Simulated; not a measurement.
# O4IPrBi2, PBE: a self-consistent calculation at fixed positions

Program: an electronic-structure code (development build), plane waves with its own PAW datasets. The cell is disordered. It was generated, and needn't be a real material.

## Input

Lengths are in Å, energies in eV and positions fractional. Keys for the starting density, mixing and convergence are left out.

```yaml
crystal:
  lattice:
    - [5.700337, 0.78952, -0.282912]
    - [-0.915795, 4.807947, 3.865048]
    - [0.625945, -1.279242, 4.456727]
  atoms:
    - { symbol: O, position: [0.893624, 0.905969, 0.486111] }
    - { symbol: O, position: [0.716131, 0.189334, 0.359979] }
    - { symbol: O, position: [0.26996, 0.292835, 0.83039] }
    - { symbol: O, position: [0.996711, 0.259881, 0.0983] }
    - { symbol: I, position: [0.250269, 0.721752, 0.615904] }
    - { symbol: Pr, position: [0.61728, 0.932977, 0.989569] }
    - { symbol: Bi, position: [0.357263, 0.390084, 0.280033] }
    - { symbol: Bi, position: [0.798426, 0.491052, 0.573394] }
kpoints:
  mp_grid: { grid: [3, 3, 4], shift: [0.5, 0.0, 0.0] }
magnetization:
  spin_polarized: false
scf:
  occupations: { method: fermi_dirac }
  lower_state_search: "off"
hamiltonian:
  pseudopotentials: { kind: paw }
  xc: pbe
basis:
  ecutwfc: 420
```

## Result

- Free energy: -41501.4331 eV per cell, -5187.6791 eV per atom (its zero depends on the PAW datasets)
- Energy extrapolated to zero smearing: -41501.1563 eV per cell
- Valence electrons: 84
- k-points at the start of the run: 19
- Spin: not polarised

Electrons near each atom are the smooth valence density's integral over a sphere (radii in Å: O 0.95, I 1.40, Pr 1.40, Bi 1.40). The spheres may overlap, only waves up to 11 Å⁻¹ are summed, and the values aren't ionic charges.

| Atom | Electrons |
|---|---|
| O 1 | 5.43 |
| O 2 | 5.45 |
| O 3 | 5.47 |
| O 4 | 5.35 |
| I 5 | 15.11 |
| Pr 6 | 10.29 |
| Bi 7 | 12.72 |
| Bi 8 | 12.75 |

Long-wave Fourier components of the smooth valence density, as the integral over the cell of the density times exp(-iG·r), in electrons:

| h k l | d, Å | Re | Im |
|---|---|---|---|
| 0 1 0 | 5.793 | -10.2 | -3.18 |
| 1 0 0 | 5.730 | -3.24 | -2.16 |
| 0 0 1 | 4.352 | -14.7 | 0.46 |
| 0 1 1 | 4.316 | -3.37 | -11.4 |
| 1 -1 0 | 4.279 | -4.37 | 9.22 |
| 1 1 0 | 3.895 | 3.09 | 9.13 |
| 1 0 1 | 3.605 | -1.47 | 2.11 |
| 1 1 1 | 3.461 | -9.53 | -3.40 |
| 1 -1 -1 | 3.434 | 0.33 | 25.0 |
| 1 0 -1 | 3.341 | -10.1 | -5.16 |
| 0 1 -1 | 2.994 | 22.0 | -8.51 |
| 0 2 1 | 2.960 | 3.91 | 1.26 |
| 0 2 0 | 2.897 | -6.01 | 12.5 |
| 2 0 0 | 2.865 | -19.7 | 9.90 |

This state isn't known to be the ground state. Spin polarisation was switched off, and a magnetic state may lie much lower.
